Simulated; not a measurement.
# NiF3, PBE +U: a self-consistent calculation at fixed positions

Program: an electronic-structure code (development build), plane waves with its own PAW datasets. The cell is a known structure type with other elements put in, at an estimated volume. It was generated, and needn't be a real material.

## Input

Lengths are in Å, energies in eV and positions fractional. Keys for the starting density, mixing and convergence are left out.

```yaml
crystal:
  lattice:
    - [3.81969418, 0.0, 0.0]
    - [0.0, 3.81969418, 0.0]
    - [0.0, 0.0, 3.81969418]
  atoms:
    - { symbol: Ni, position: [0.0, 0.0, 0.0], spin: 3.0 }
    - { symbol: F, position: [0.5, 0.0, 0.0] }
    - { symbol: F, position: [0.0, 0.5, 0.0] }
    - { symbol: F, position: [0.0, 0.0, 0.5] }
kpoints:
  mp_grid: { grid: [5, 5, 5], shift: [0.0, 0.0, 0.0] }
magnetization:
  spin_polarized: true
scf:
  occupations: { method: fermi_dirac }
hamiltonian:
  pseudopotentials: { kind: paw }
  xc: pbe
  hubbard:
    projectors: all-electron-ortho-atomic
    sites: [{ species: Ni, l: d, u_eff: 4.41 }]
basis:
  ecutwfc: 420
```

## Result

- Free energy: -8260.8964 eV per cell, -2065.2241 eV per atom (its zero depends on the PAW datasets)
- Energy extrapolated to zero smearing: -8260.8572 eV per cell
- Valence electrons: 39
- k-points at the start of the run: 10
- Spin: collinear
- Total spin moment of the cell: about 1.1 μB

Electrons near each atom are the smooth valence density's integral over a sphere (radii in Å: Ni 1.38, F 0.96). The spheres may overlap, only waves up to 11 Å⁻¹ are summed, and the values aren't ionic charges. The spin moments are the program's own, from other spheres that don't overlap.

| Atom | Electrons | Spin moment, μB |
|---|---|---|
| Ni 1 | 18.06 | 1.31 |
| F 2 | 6.67 | -0.09 |
| F 3 | 6.67 | -0.09 |
| F 4 | 6.67 | -0.09 |

Eigenvalues of the Hubbard occupation matrices (spin up; spin down):

- Ni 1 3d: 0.85 0.85 1.00 1.00 1.00; 0.17 0.17 0.99 0.99 0.99

Long-wave Fourier components of the smooth valence density, as the integral over the cell of the density times exp(-iG·r), in electrons:

| h k l | d, Å | Re | Im |
|---|---|---|---|
| 0 0 1 | 3.820 | 20.5 | 0.00 |
| 0 1 0 | 3.820 | 20.5 | 0.00 |
| 1 0 0 | 3.820 | 20.5 | 0.00 |
| 0 1 1 | 2.701 | 7.47 | 0.00 |
| 0 1 -1 | 2.701 | 7.47 | 0.00 |
| 1 0 1 | 2.701 | 7.47 | 0.00 |
| 1 0 -1 | 2.701 | 7.47 | 0.00 |
| 1 1 0 | 2.701 | 7.47 | 0.00 |
| 1 -1 0 | 2.701 | 7.47 | 0.00 |
| 1 1 1 | 2.205 | -1.87 | 0.00 |
| 1 1 -1 | 2.205 | -1.87 | 0.00 |
| 1 -1 1 | 2.205 | -1.87 | 0.00 |
| 1 -1 -1 | 2.205 | -1.87 | 0.00 |
| 0 0 2 | 1.910 | 21.3 | 0.00 |

This state isn't known to be the ground state.
